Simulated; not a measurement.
# H8F8, PBE: a self-consistent calculation at fixed positions

Program: an electronic-structure code (development build), plane waves with its own PAW datasets. The cell is a known structure type with other elements put in, then strained and with its atoms displaced. It was generated, and needn't be a real material.

## Input

Lengths are in Å, energies in eV and positions fractional. Keys for the starting density, mixing and convergence are left out.

```yaml
crystal:
  lattice:
    - [-2.870751, 4.178348, 3.096578]
    - [3.356351, -4.182442, 3.092787]
    - [2.853885, 4.16989, -3.100757]
  atoms:
    - { symbol: H, position: [0.239757, 0.515219, 0.935982] }
    - { symbol: H, position: [0.426133, 0.993436, 0.235287] }
    - { symbol: H, position: [0.767631, 0.495447, 0.073905] }
    - { symbol: H, position: [0.565628, 0.976399, 0.746743] }
    - { symbol: H, position: [0.417269, 0.53101, 0.284064] }
    - { symbol: H, position: [0.756477, 0.981305, 0.422182] }
    - { symbol: H, position: [0.554739, 0.463883, 0.701541] }
    - { symbol: H, position: [0.231406, 0.009436, 0.574597] }
    - { symbol: F, position: [0.224968, 0.487088, 0.723096] }
    - { symbol: F, position: [0.241051, 0.992011, 0.228757] }
    - { symbol: F, position: [0.786498, 0.507663, 0.266208] }
    - { symbol: F, position: [0.759612, 0.011318, 0.770935] }
    - { symbol: F, position: [0.225017, 0.517547, 0.279505] }
    - { symbol: F, position: [0.769407, 0.977538, 0.2278] }
    - { symbol: F, position: [0.75026, 0.472353, 0.697158] }
    - { symbol: F, position: [0.261371, 0.02809, 0.770431] }
kpoints:
  mp_grid: { grid: [4, 4, 4], shift: [0.5, 0.0, 0.5] }
magnetization:
  spin_polarized: false
scf:
  occupations: { method: fermi_dirac }
  lower_state_search: "off"
hamiltonian:
  pseudopotentials: { kind: paw }
  xc: pbe
basis:
  ecutwfc: 420
```

## Result

- Free energy: -6590.6346 eV per cell, -411.9147 eV per atom (its zero depends on the PAW datasets)
- Energy extrapolated to zero smearing: -6590.6346 eV per cell
- Valence electrons: 64
- k-points at the start of the run: 32
- Spin: not polarised

Electrons near each atom are the smooth valence density's integral over a sphere (radii in Å: H 0.66, F 0.96). The spheres may overlap, only waves up to 11 Å⁻¹ are summed, and the values aren't ionic charges.

| Atom | Electrons |
|---|---|
| H 1 | 0.56 |
| H 2 | 0.70 |
| H 3 | 0.68 |
| H 4 | 0.77 |
| H 5 | 0.68 |
| H 6 | 0.62 |
| H 7 | 0.63 |
| H 8 | 0.66 |
| F 9 | 6.62 |
| F 10 | 6.68 |
| F 11 | 6.67 |
| F 12 | 6.70 |
| F 13 | 6.66 |
| F 14 | 6.64 |
| F 15 | 6.65 |
| F 16 | 6.67 |

Long-wave Fourier components of the smooth valence density, as its integral over the cell times exp(-iG·r), in electrons:

| h k l | d, Å | Re | Im |
|---|---|---|---|
| 1 -1 0 | 4.983 | -2.25 | -0.14 |
| 0 1 -1 | 4.975 | 0.95 | -0.08 |
| 1 0 0 | 4.970 | 2.54 | -0.12 |
| 0 0 1 | 4.964 | -1.86 | -0.32 |
| 0 1 0 | 4.556 | 0.01 | -0.80 |
| 1 0 -1 | 4.218 | -0.29 | 2.13 |
| 1 -1 1 | 4.174 | -0.01 | 0.77 |
| 1 -1 -1 | 3.096 | 1.12 | 0.23 |
| 1 1 -1 | 3.095 | 0.08 | 0.15 |
| 1 -2 1 | 3.083 | -0.58 | -2.16 |
| 1 0 1 | 3.072 | 0.06 | -2.72 |
| 2 -1 0 | 2.970 | -0.61 | 2.03 |
| 0 1 -2 | 2.964 | -0.75 | -1.32 |
| 1 -2 0 | 2.708 | 6.25 | -0.13 |

This state isn't known to be the ground state.
